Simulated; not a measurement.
# S4SnInCd, PBEsol: a self-consistent calculation at fixed positions

Program: an electronic-structure code (development build), plane waves with its own PAW datasets. The cell is a known structure type with other elements put in, at an estimated volume. It was generated, and needn't be a real material.

## Input

Lengths are in Å, energies in eV and positions fractional. Keys for the starting density, mixing and convergence are left out.

```yaml
crystal:
  lattice:
    - [3.954951, 0.0, 0.0]
    - [-1.977475, 3.425088, 0.0]
    - [0.0, 0.0, 12.854852]
  atoms:
    - { symbol: S, position: [0.0, 0.0, 0.342] }
    - { symbol: S, position: [0.3333, 0.6667, 0.102] }
    - { symbol: Sn, position: [0.3333, 0.6667, 0.286] }
    - { symbol: In, position: [0.3333, 0.6667, 0.804] }
    - { symbol: Cd, position: [0.0, 0.0, 0.537] }
    - { symbol: S, position: [0.6667, 0.3333, 0.923] }
    - { symbol: S, position: [0.3333, 0.6667, 0.611] }
kpoints:
  mp_grid: { grid: [5, 5, 2], shift: [0.0, 0.0, 0.0] }
magnetization:
  spin_polarized: false
scf:
  occupations: { method: fermi_dirac }
  lower_state_search: "off"
hamiltonian:
  pseudopotentials: { kind: paw }
  xc: pbesol
basis:
  ecutwfc: 420
```

## Result

- Free energy: -23198.8095 eV per cell, -3314.1156 eV per atom (its zero depends on the PAW datasets)
- Energy extrapolated to zero smearing: -23198.7656 eV per cell
- Valence electrons: 71
- k-points at the start of the run: 18
- Spin: not polarised

Electrons near each atom are the smooth valence density's integral over a sphere (radii in Å: S 1.32, Sn 1.40, In 1.40, Cd 1.40). The spheres may overlap, only waves up to 11 Å⁻¹ are summed, and the values aren't ionic charges.

| Atom | Electrons |
|---|---|
| S 1 | 5.56 |
| S 2 | 5.09 |
| Sn 3 | 12.55 |
| In 4 | 11.34 |
| Cd 5 | 18.88 |
| S 6 | 5.01 |
| S 7 | 5.43 |

Long-wave Fourier components of the smooth valence density, as its integral over the cell times exp(-iG·r), in electrons:

| h k l | d, Å | Re | Im |
|---|---|---|---|
| 0 0 1 | 12.855 | -15.5 | 1.23 |
| 0 0 2 | 6.427 | -0.23 | 3.01 |
| 0 0 3 | 4.285 | -9.20 | 16.2 |
| 1 0 0 | 3.425 | 4.33 | -17.8 |
| 0 1 0 | 3.425 | 4.33 | 17.8 |
| 1 -1 0 | 3.425 | 4.31 | 17.8 |
| 1 0 1 | 3.310 | -19.1 | 2.03 |
| 1 0 -1 | 3.310 | -15.3 | 1.26 |
| 0 1 1 | 3.310 | -15.3 | -1.26 |
| 0 1 -1 | 3.310 | -19.1 | -2.03 |
| 1 -1 1 | 3.310 | -15.3 | -1.26 |
| 1 -1 -1 | 3.310 | -19.1 | -2.03 |
| 0 0 4 | 3.214 | 6.74 | -27.8 |
| 0 1 2 | 3.023 | 15.5 | -18.0 |

This state isn't known to be the ground state.
